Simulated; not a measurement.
# WMg2Li2Si2, a composed functional: a self-consistent calculation at fixed positions

Program: an electronic-structure code (development build), plane waves with its own PAW datasets. The cell is disordered. It was generated, and needn't be a real material.

## Input

Lengths are in Å, energies in eV and positions fractional. Keys for the starting density, mixing and convergence are left out.

```yaml
crystal:
  lattice:
    - [5.081159, 0.348763, 0.379714]
    - [-0.745019, 5.050395, 0.052651]
    - [-0.453802, 0.06133, 5.367753]
  atoms:
    - { symbol: W, position: [0.557812, 0.597892, 0.490054] }
    - { symbol: Mg, position: [0.334856, 0.901043, 0.888209] }
    - { symbol: Mg, position: [0.0272, 0.531736, 0.184521] }
    - { symbol: Li, position: [0.762431, 0.042796, 0.184965] }
    - { symbol: Li, position: [0.282414, 0.090861, 0.405159] }
    - { symbol: Si, position: [0.919187, 0.218431, 0.728892] }
    - { symbol: Si, position: [0.464454, 0.402267, 0.973181] }
kpoints:
  mp_grid: { grid: [4, 4, 4], shift: [0.5, 0.0, 0.0] }
magnetization:
  spin_polarized: false
scf:
  occupations: { method: fermi_dirac }
  lower_state_search: "off"
hamiltonian:
  pseudopotentials: { kind: paw }
  xc:
    exchange: { pbe: { weight: 1.0, kappa: 0.685, mu: 0.2448 } }
    correlation: pbesol
basis:
  ecutwfc: 420
```

## Result

- Free energy: -15974.4565 eV per cell, -2282.0652 eV per atom (its zero depends on the PAW datasets)
- Energy extrapolated to zero smearing: -15974.3466 eV per cell
- Valence electrons: 48
- k-points at the start of the run: 32
- Spin: not polarised

Electrons near each atom are the smooth valence density's integral over a sphere (radii in Å: W 1.40, Mg 1.40, Li 1.40, Si 1.40). The spheres may overlap, only waves up to 11 Å⁻¹ are summed, and the values aren't ionic charges.

| Atom | Electrons |
|---|---|
| W 1 | 12.02 |
| Mg 2 | 9.00 |
| Mg 3 | 8.97 |
| Li 4 | 2.76 |
| Li 5 | 2.75 |
| Si 6 | 2.92 |
| Si 7 | 3.19 |

Long-wave Fourier components of the smooth valence density, as its integral over the cell times exp(-iG·r), in electrons:

| h k l | d, Å | Re | Im |
|---|---|---|---|
| 0 0 1 | 5.384 | 0.08 | -3.55 |
| 1 0 0 | 5.092 | -6.81 | -4.21 |
| 0 1 0 | 5.087 | -7.68 | 7.08 |
| 0 1 1 | 3.761 | 6.59 | 7.55 |
| 1 -1 0 | 3.745 | -4.66 | 0.00 |
| 1 0 -1 | 3.711 | 3.56 | 0.93 |
| 1 0 1 | 3.688 | 10.2 | -14.4 |
| 0 1 -1 | 3.638 | 7.40 | -9.86 |
| 1 1 0 | 3.469 | -0.37 | -11.3 |
| 1 -1 -1 | 3.118 | -16.2 | -4.22 |
| 1 -1 1 | 3.033 | -13.0 | -0.72 |
| 1 1 1 | 2.941 | 3.77 | 11.2 |
| 1 1 -1 | 2.892 | -12.1 | -3.06 |
| 0 0 2 | 2.692 | 2.28 | 2.89 |

This state isn't known to be the ground state.
